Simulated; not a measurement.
# Nb2N2, LDA: a self-consistent calculation at fixed positions

Program: an electronic-structure code (development build), plane waves with its own PAW datasets. The cell is a known structure type with other elements put in, at an estimated volume. It was generated, and needn't be a real material.

## Input

Lengths are in Å, energies in eV and positions fractional. Keys for the starting density, mixing and convergence are left out.

```yaml
crystal:
  lattice:
    - [3.92240744, 6.1317505, 0.0]
    - [3.92240744, -6.1317505, 0.0]
    - [0.0, 0.0, 3.64337353]
  atoms:
    - { symbol: Nb, position: [0.0, 0.0, 0.0], spin: 1, spin_axis: [0.44806, 0.89176, 0.06326] }
    - { symbol: Nb, position: [0.5, 0.5, 0.0], spin: 1, spin_axis: [0.08033, -0.99351, 0.08047] }
    - { symbol: "N", position: [0.25, 0.25, 0.0] }
    - { symbol: "N", position: [0.75, 0.75, 0.0] }
kpoints:
  mp_grid: { grid: [3, 3, 5], shift: [0.5, 0.5, 0.0] }
magnetization:
  noncollinear: true
  spin_orbit: false
scf:
  occupations: { method: fermi_dirac }
hamiltonian:
  pseudopotentials: { kind: paw }
  xc: lda
basis:
  ecutwfc: 420
```

## Result

- Free energy: -9625.2439 eV per cell, -2406.3110 eV per atom (its zero depends on the PAW datasets)
- Energy extrapolated to zero smearing: -9625.1295 eV per cell
- Valence electrons: 36
- k-points at the start of the run: 12
- Spin: spinor wavefunctions
- Total spin moment of the cell: about (0.0, 0.0, 0.0) μB

Electrons near each atom are the smooth valence density's integral over a sphere (radii in Å: Nb 1.40, N 1.02). The spheres may overlap, only waves up to 11 Å⁻¹ are summed, and the values aren't ionic charges. The spin moments are the program's own, under a smooth weight round each atom that overlaps its neighbours', so an atom can show some of a neighbour's spin and they needn't add up to the total.

| Atom | Electrons | Spin moment (x, y, z), μB |
|---|---|---|
| Nb 1 | 11.35 | 0.15, 0.76, -0.01 |
| Nb 2 | 11.35 | -0.15, -0.76, 0.01 |
| N 3 | 4.84 | 0.00, 0.00, 0.00 |
| N 4 | 4.84 | 0.00, 0.00, 0.00 |

Long-wave Fourier components of the smooth valence density, as its integral over the cell times exp(-iG·r), in electrons:

| h k l | d, Å | Re | Im |
|---|---|---|---|
| 1 -1 0 | 6.132 | 30.8 | 0.00 |
| 1 1 0 | 3.922 | 8.22 | 0.00 |
| 0 0 1 | 3.643 | 23.7 | 0.00 |
| 0 2 0 | 3.304 | 7.23 | 0.00 |
| 2 0 0 | 3.304 | 7.23 | 0.00 |
| 1 -1 1 | 3.132 | 21.1 | 0.00 |
| 1 -1 -1 | 3.132 | 21.1 | 0.00 |
| 2 -2 0 | 3.066 | 21.1 | 0.00 |
| 1 1 1 | 2.670 | 5.47 | 0.00 |
| 1 1 -1 | 2.670 | 5.47 | 0.00 |
| 0 2 1 | 2.448 | 4.94 | 0.00 |
| 0 2 -1 | 2.448 | 4.94 | 0.00 |
| 2 0 1 | 2.448 | 4.94 | 0.00 |
| 2 0 -1 | 2.448 | 4.94 | 0.00 |

This state isn't known to be the ground state.
